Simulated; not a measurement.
# Zn2Li2, r2SCAN: a self-consistent calculation at fixed positions

Program: an electronic-structure code (development build), plane waves with its own PAW datasets. The cell is strained, with displaced atoms. It was generated, and needn't be a real material.

## Input

Lengths are in Å, energies in eV and positions fractional. Keys for the starting density, mixing and convergence are left out.

```yaml
crystal:
  lattice:
    - [9.0e-05, 3.147603, 3.082418]
    - [3.212565, -0.021594, 3.104102]
    - [3.138616, 3.095338, 0.052354]
  atoms:
    - { symbol: Zn, position: [0.539986, 0.531751, 0.468265] }
    - { symbol: Zn, position: [0.77748, 0.719934, 0.766559] }
    - { symbol: Li, position: [0.026765, 0.030055, 0.959342] }
    - { symbol: Li, position: [0.284017, 0.24749, 0.228127] }
kpoints:
  mp_grid: { grid: [5, 5, 5], shift: [0.5, 0.0, 0.0] }
magnetization:
  spin_polarized: false
scf:
  occupations: { method: fermi_dirac }
  lower_state_search: "off"
hamiltonian:
  pseudopotentials: { kind: paw }
  xc: r2scan
basis:
  ecutwfc: 500
```

## Result

- Free energy: -7062.3096 eV per cell, -1765.5774 eV per atom (its zero depends on the PAW datasets)
- Energy extrapolated to zero smearing: -7062.2881 eV per cell
- Valence electrons: 30
- k-points at the start of the run: 63
- Spin: not polarised

Electrons near each atom are the smooth valence density's integral over a sphere (radii in Å: Zn 1.40, Li 1.40). The spheres may overlap, only waves up to 11 Å⁻¹ are summed, and the values aren't ionic charges.

| Atom | Electrons |
|---|---|
| Zn 1 | 11.25 |
| Zn 2 | 11.25 |
| Li 3 | 2.75 |
| Li 4 | 2.75 |

Long-wave Fourier components of the smooth valence density, as its integral over the cell times exp(-iG·r), in electrons:

| h k l | d, Å | Re | Im |
|---|---|---|---|
| 0 1 0 | 3.651 | -8.84 | 8.55 |
| 1 1 1 | 3.620 | -7.64 | -5.09 |
| 1 0 0 | 3.618 | -5.82 | 9.13 |
| 0 0 1 | 3.539 | -5.79 | 5.82 |
| 0 1 1 | 3.174 | 0.05 | -0.92 |
| 1 0 1 | 3.131 | 0.32 | 2.24 |
| 1 1 0 | 3.066 | -0.94 | -4.16 |
| 1 -1 0 | 2.256 | 16.6 | -3.16 |
| 1 2 1 | 2.232 | 16.2 | -2.83 |
| 1 1 2 | 2.203 | 16.6 | -1.30 |
| 2 1 1 | 2.202 | 15.6 | -5.90 |
| 0 1 -1 | 2.180 | 15.7 | -1.52 |
| 1 0 -1 | 2.179 | 15.8 | -4.59 |
| 0 2 1 | 1.929 | -3.17 | -3.44 |

This state isn't known to be the ground state.
